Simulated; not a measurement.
# S12P4Hg4, PBE: a self-consistent calculation at fixed positions

Program: an electronic-structure code (development build), plane waves with its own PAW datasets. The cell is a slab in vacuum. It was generated, and needn't be a real material.

## Input

Lengths are in Å, energies in eV and positions fractional. Keys for the starting density, mixing and convergence are left out.

```yaml
crystal:
  lattice:
    - [6.40005, 0.0, 0.0]
    - [0.505195, -7.077477, 0.0]
    - [0.0, 0.0, 23.87344723]
  atoms:
    - { symbol: S, position: [0.299021, 0.827436, 0.29363618] }
    - { symbol: S, position: [0.79564, 0.112947, 0.51453331] }
    - { symbol: S, position: [0.195786, 0.454196, 0.48567529] }
    - { symbol: S, position: [0.713689, 0.750188, 0.70636383] }
    - { symbol: S, position: [0.093609, 0.345729, 0.34136659] }
    - { symbol: S, position: [0.604915, 0.634507, 0.56790194] }
    - { symbol: S, position: [0.374263, 0.944584, 0.43733082] }
    - { symbol: S, position: [0.898326, 0.238075, 0.66086637] }
    - { symbol: S, position: [0.890645, 0.858931, 0.39195578] }
    - { symbol: S, position: [0.390293, 0.158059, 0.615507] }
    - { symbol: S, position: [0.621106, 0.420626, 0.39109198] }
    - { symbol: S, position: [0.115847, 0.715882, 0.61225256] }
    - { symbol: P, position: [0.204654, 0.797112, 0.37959617] }
    - { symbol: P, position: [0.717718, 0.091045, 0.60055794] }
    - { symbol: P, position: [0.302664, 0.492239, 0.3988564] }
    - { symbol: P, position: [0.793804, 0.78914, 0.62008652] }
    - { symbol: Hg, position: [0.821254, 0.585459, 0.47291415] }
    - { symbol: Hg, position: [0.320643, 0.884362, 0.69309928] }
    - { symbol: Hg, position: [0.691279, 0.710164, 0.30181585] }
    - { symbol: Hg, position: [0.189813, 0.977836, 0.52577742] }
kpoints:
  mp_grid: { grid: [3, 3, 1], shift: [0.0, 0.0, 0.0] }
magnetization:
  spin_polarized: false
scf:
  occupations: { method: fermi_dirac }
hamiltonian:
  pseudopotentials: { kind: paw }
  xc: pbe
basis:
  ecutwfc: 420
```

## Result

- Free energy: -69101.1963 eV per cell, -3455.0598 eV per atom (its zero depends on the PAW datasets)
- Energy extrapolated to zero smearing: -69101.1245 eV per cell
- Valence electrons: 172
- k-points at the start of the run: 5
- Spin: not polarised

Electrons near each atom are the smooth valence density's integral over a sphere (radii in Å: S 1.32, P 1.39, Hg 1.40). The spheres may overlap, only waves up to 11 Å⁻¹ are summed, and the values aren't ionic charges.

| Atom | Electrons |
|---|---|
| S 1 | 5.22 |
| S 2 | 5.28 |
| S 3 | 5.24 |
| S 4 | 5.22 |
| S 5 | 5.12 |
| S 6 | 5.29 |
| S 7 | 5.39 |
| S 8 | 5.17 |
| S 9 | 5.34 |
| S 10 | 5.23 |
| S 11 | 5.31 |
| S 12 | 5.29 |
| P 13 | 5.20 |
| P 14 | 5.05 |
| P 15 | 4.95 |
| P 16 | 5.16 |
| Hg 17 | 18.48 |
| Hg 18 | 18.40 |
| Hg 19 | 18.39 |
| Hg 20 | 18.49 |

Long-wave Fourier components of the smooth valence density, as its integral over the cell times exp(-iG·r), in electrons:

| h k l | d, Å | Re | Im |
|---|---|---|---|
| 0 0 1 | 23.873 | -118 | 0.15 |
| 0 0 2 | 11.937 | 18.2 | -0.99 |
| 0 0 3 | 7.958 | 22.6 | 0.58 |
| 0 1 0 | 7.077 | 13.5 | 49.7 |
| 0 1 1 | 6.786 | 1.07 | 1.91 |
| 0 1 -1 | 6.786 | -14.1 | -50.9 |
| 1 0 0 | 6.384 | 1.67 | 0.22 |
| 1 0 1 | 6.167 | 7.75 | -0.62 |
| 1 0 -1 | 6.167 | -26.2 | 2.13 |
| 0 1 2 | 6.088 | -11.6 | -44.4 |
| 0 1 -2 | 6.088 | 1.49 | 12.5 |
| 0 0 4 | 5.968 | 9.35 | 2.27 |
| 1 0 2 | 5.629 | 7.34 | 0.29 |
| 1 0 -2 | 5.629 | 33.0 | -3.73 |

This state isn't known to be the ground state.
